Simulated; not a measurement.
# CuNi2I2, PBE: a self-consistent calculation at fixed positions

Program: an electronic-structure code (development build), plane waves with its own PAW datasets. The cell is a known structure type with other elements put in, then strained and with its atoms displaced. It was generated, and needn't be a real material.

## Input

Lengths are in Å, energies in eV and positions fractional. Keys for the starting density, mixing and convergence are left out.

```yaml
crystal:
  lattice:
    - [-0.014884, 4.399347, 0.015668]
    - [4.409177, -0.014884, -0.008082]
    - [2.207466, 2.172225, -5.613951]
  atoms:
    - { symbol: Cu, position: [0.9748, 0.999112, 0.012454] }
    - { symbol: Ni, position: [0.735109, 0.219438, 0.526328] }
    - { symbol: Ni, position: [0.237095, 0.750625, 0.497283] }
    - { symbol: I, position: [0.381541, 0.396736, 0.259454] }
    - { symbol: I, position: [0.65679, 0.630266, 0.716455] }
kpoints:
  mp_grid: { grid: [5, 5, 3], shift: [0.0, 0.5, 0.0] }
magnetization:
  spin_polarized: false
scf:
  occupations: { method: fermi_dirac }
  lower_state_search: "off"
hamiltonian:
  pseudopotentials: { kind: paw }
  xc: pbe
basis:
  ecutwfc: 420
```

## Result

- Free energy: -33326.7813 eV per cell, -6665.3563 eV per atom (its zero depends on the PAW datasets)
- Energy extrapolated to zero smearing: -33326.6941 eV per cell
- Valence electrons: 89
- k-points at the start of the run: 38
- Spin: not polarised

Electrons near each atom are the smooth valence density's integral over a sphere (radii in Å: Cu 1.40, Ni 1.38, I 1.40). The spheres may overlap, only waves up to 11 Å⁻¹ are summed, and the values aren't ionic charges.

| Atom | Electrons |
|---|---|
| Cu 1 | 17.93 |
| Ni 2 | 17.63 |
| Ni 3 | 17.64 |
| I 4 | 15.17 |
| I 5 | 15.27 |

Long-wave Fourier components of the smooth valence density, as its integral over the cell times exp(-iG·r), in electrons:

| h k l | d, Å | Re | Im |
|---|---|---|---|
| 0 0 1 | 5.618 | -19.2 | 0.79 |
| 0 1 1 | 4.109 | 1.97 | -1.04 |
| 1 0 0 | 4.106 | -0.19 | 4.49 |
| 0 1 0 | 4.099 | 0.80 | 1.94 |
| 1 0 1 | 4.087 | -2.99 | 2.03 |
| 1 -1 0 | 3.125 | 7.62 | 1.71 |
| 1 1 1 | 3.104 | 7.62 | -4.40 |
| 1 0 -1 | 2.862 | 32.3 | 0.61 |
| 0 1 2 | 2.860 | 29.0 | -0.86 |
| 0 1 -1 | 2.849 | 23.7 | -2.00 |
| 1 0 2 | 2.842 | 34.7 | 0.24 |
| 0 0 2 | 2.809 | 21.5 | -8.83 |
| 1 -1 -1 | 2.740 | 34.7 | 5.51 |
| 1 -1 1 | 2.722 | 39.2 | -1.03 |

This state isn't known to be the ground state.
